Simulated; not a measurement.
# Cr8Ti4, r2SCAN: a self-consistent calculation at fixed positions

Program: an electronic-structure code (development build), plane waves with its own PAW datasets. The cell is strained, with displaced atoms. It was generated, and needn't be a real material.

## Input

Lengths are in Å, energies in eV and positions fractional. Keys for the starting density, mixing and convergence are left out.

```yaml
crystal:
  lattice:
    - [5.064598, 0.07819, 0.011002]
    - [-2.464585, 4.026444, -0.047253]
    - [0.017857, -0.078251, 7.688053]
  atoms:
    - { symbol: Cr, position: [0.838918, 0.665929, 0.250324] }
    - { symbol: Cr, position: [0.172526, 0.826815, 0.750147] }
    - { symbol: Cr, position: [0.340774, 0.16894, 0.251138] }
    - { symbol: Cr, position: [0.165776, 0.338612, 0.743873] }
    - { symbol: Cr, position: [0.81879, 0.156209, 0.251251] }
    - { symbol: Cr, position: [0.670709, 0.835417, 0.749792] }
    - { symbol: Cr, position: [0.00187, 0.002613, 0.004762] }
    - { symbol: Cr, position: [0.998947, 0.979295, 0.505005] }
    - { symbol: Ti, position: [0.331274, 0.662292, 0.064872] }
    - { symbol: Ti, position: [0.681322, 0.335119, 0.563822] }
    - { symbol: Ti, position: [0.33176, 0.668897, 0.438671] }
    - { symbol: Ti, position: [0.674537, 0.336045, 0.937767] }
kpoints:
  mp_grid: { grid: [4, 5, 3], shift: [0.0, 0.0, 0.0] }
magnetization:
  spin_polarized: false
scf:
  occupations: { method: gaussian, width: 0.0187 }
  lower_state_search: "off"
hamiltonian:
  pseudopotentials: { kind: paw }
  xc: r2scan
basis:
  ecutwfc: 500
```

## Result

- Free energy: -37077.4932 eV per cell, -3089.7911 eV per atom (its zero depends on the PAW datasets)
- Energy extrapolated to zero smearing: -37077.4924 eV per cell
- Valence electrons: 160
- k-points at the start of the run: 31
- Spin: not polarised

Electrons near each atom are the smooth valence density's integral over a sphere (radii in Å: Cr 1.40, Ti 1.40). The spheres may overlap, only waves up to 11 Å⁻¹ are summed, and the values aren't ionic charges.

| Atom | Electrons |
|---|---|
| Cr 1 | 14.12 |
| Cr 2 | 14.03 |
| Cr 3 | 13.94 |
| Cr 4 | 14.07 |
| Cr 5 | 14.00 |
| Cr 6 | 13.96 |
| Cr 7 | 14.03 |
| Cr 8 | 14.10 |
| Ti 9 | 11.00 |
| Ti 10 | 11.03 |
| Ti 11 | 11.02 |
| Ti 12 | 11.00 |

Long-wave Fourier components of the smooth valence density, as its integral over the cell times exp(-iG·r), in electrons:

| h k l | d, Å | Re | Im |
|---|---|---|---|
| 0 0 1 | 7.687 | -0.79 | 0.00 |
| 1 0 0 | 4.360 | 16.0 | 0.98 |
| 1 -1 0 | 4.236 | 12.6 | -0.78 |
| 0 1 0 | 4.063 | 14.9 | 1.95 |
| 0 0 2 | 3.843 | -19.1 | -2.22 |
| 1 0 -1 | 3.804 | -7.91 | -1.25 |
| 1 0 1 | 3.782 | 6.97 | 1.34 |
| 1 -1 1 | 3.734 | -7.92 | 0.53 |
| 1 -1 -1 | 3.687 | 8.83 | 1.17 |
| 0 1 -1 | 3.623 | 7.18 | -0.32 |
| 0 1 1 | 3.562 | -7.26 | -2.30 |
| 1 0 -2 | 2.893 | 1.50 | 1.30 |
| 1 0 2 | 2.874 | 0.21 | -1.72 |
| 1 -1 2 | 2.868 | 1.23 | -2.10 |

This state isn't known to be the ground state.
